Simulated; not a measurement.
# Ba2Gd2Cu2Se5, r2SCAN +U: a self-consistent calculation at fixed positions

Program: an electronic-structure code (development build), plane waves with its own PAW datasets. The cell is a crystal's, with a point defect. It was generated, and needn't be a real material.

## Input

Lengths are in Å, energies in eV and positions fractional. Keys for the starting density, mixing and convergence are left out.

```yaml
crystal:
  lattice:
    - [4.022791, -0.058583, -0.034168]
    - [2.108664, -6.749236, -0.043779]
    - [0.087129, -0.040999, -10.322067]
  atoms:
    - { symbol: Ba, position: [0.753161, 0.505547, 0.745202] }
    - { symbol: Ba, position: [0.242287, 0.50198, 0.236979] }
    - { symbol: Gd, position: [0.004663, 0.002217, 0.003426] }
    - { symbol: Gd, position: [0.045537, 0.999146, 0.495009] }
    - { symbol: Cu, position: [0.445942, 0.071102, 0.753323] }
    - { symbol: Cu, position: [0.522992, 0.939664, 0.250064] }
    - { symbol: Se, position: [0.672824, 0.722211, 0.429403] }
    - { symbol: Se, position: [0.679519, 0.720192, 0.052799] }
    - { symbol: Se, position: [0.392955, 0.274798, 0.574805] }
    - { symbol: Se, position: [0.083416, 0.853541, 0.757931] }
    - { symbol: Se, position: [0.930702, 0.12765, 0.237783] }
kpoints:
  mp_grid: { grid: [5, 3, 2], shift: [0.0, 0.5, 0.5] }
magnetization:
  spin_polarized: false
scf:
  occupations: { method: gaussian, width: 0.1669 }
hamiltonian:
  pseudopotentials: { kind: paw }
  xc: r2scan
  hubbard:
    projectors: all-electron-ortho-atomic
    sites:
      - { species: Cu, l: d, u_eff: 6.46 }
      - { species: Gd, l: f, u_eff: 2.77 }
total_charge: 2
basis:
  ecutwfc: 500
```

## Result

- Free energy: -71293.5110 eV per cell, -6481.2283 eV per atom (its zero depends on the PAW datasets)
- Energy extrapolated to zero smearing: -71293.4535 eV per cell
- Valence electrons: 172
- k-points at the start of the run: 15
- Spin: not polarised

Electrons near each atom are the smooth valence density's integral over a sphere (radii in Å: Ba 1.40, Gd 1.40, Cu 1.40, Se 1.40). The spheres may overlap, only waves up to 11 Å⁻¹ are summed, and the values aren't ionic charges.

| Atom | Electrons |
|---|---|
| Ba 1 | 7.35 |
| Ba 2 | 7.36 |
| Gd 3 | 15.90 |
| Gd 4 | 15.76 |
| Cu 5 | 18.58 |
| Cu 6 | 18.77 |
| Se 7 | 15.11 |
| Se 8 | 15.14 |
| Se 9 | 15.15 |
| Se 10 | 15.18 |
| Se 11 | 15.30 |

Eigenvalues of the Hubbard occupation matrices (for one spin):

- Gd 3 4f: 0.00 0.00 0.01 0.77 0.99 0.99 1.00
- Gd 4 4f: 0.00 0.01 0.01 0.71 0.98 1.00 1.00
- Cu 5 3d: 0.98 0.99 0.99 0.99 0.99
- Cu 6 3d: 0.97 0.98 0.98 0.99 0.99

Long-wave Fourier components of the smooth valence density, as its integral over the cell times exp(-iG·r), in electrons:

| h k l | d, Å | Re | Im |
|---|---|---|---|
| 0 0 1 | 10.321 | -10.4 | -5.58 |
| 0 1 0 | 6.718 | 60.3 | 14.9 |
| 0 1 1 | 5.650 | 12.2 | 11.1 |
| 0 1 -1 | 5.611 | -6.35 | 14.2 |
| 0 0 2 | 5.160 | -18.3 | -10.4 |
| 0 1 2 | 4.107 | -29.2 | 13.2 |
| 0 1 -2 | 4.077 | 0.15 | 7.44 |
| 1 1 0 | 3.883 | -10.3 | -9.95 |
| 1 0 0 | 3.822 | -4.88 | 6.71 |
| 1 1 1 | 3.657 | -9.28 | -2.81 |
| 1 1 -1 | 3.613 | 22.1 | -9.70 |
| 1 0 1 | 3.600 | 31.5 | 9.27 |
| 1 0 -1 | 3.568 | -10.8 | 10.6 |
| 0 0 3 | 3.440 | -4.39 | -12.0 |

This state isn't known to be the ground state.
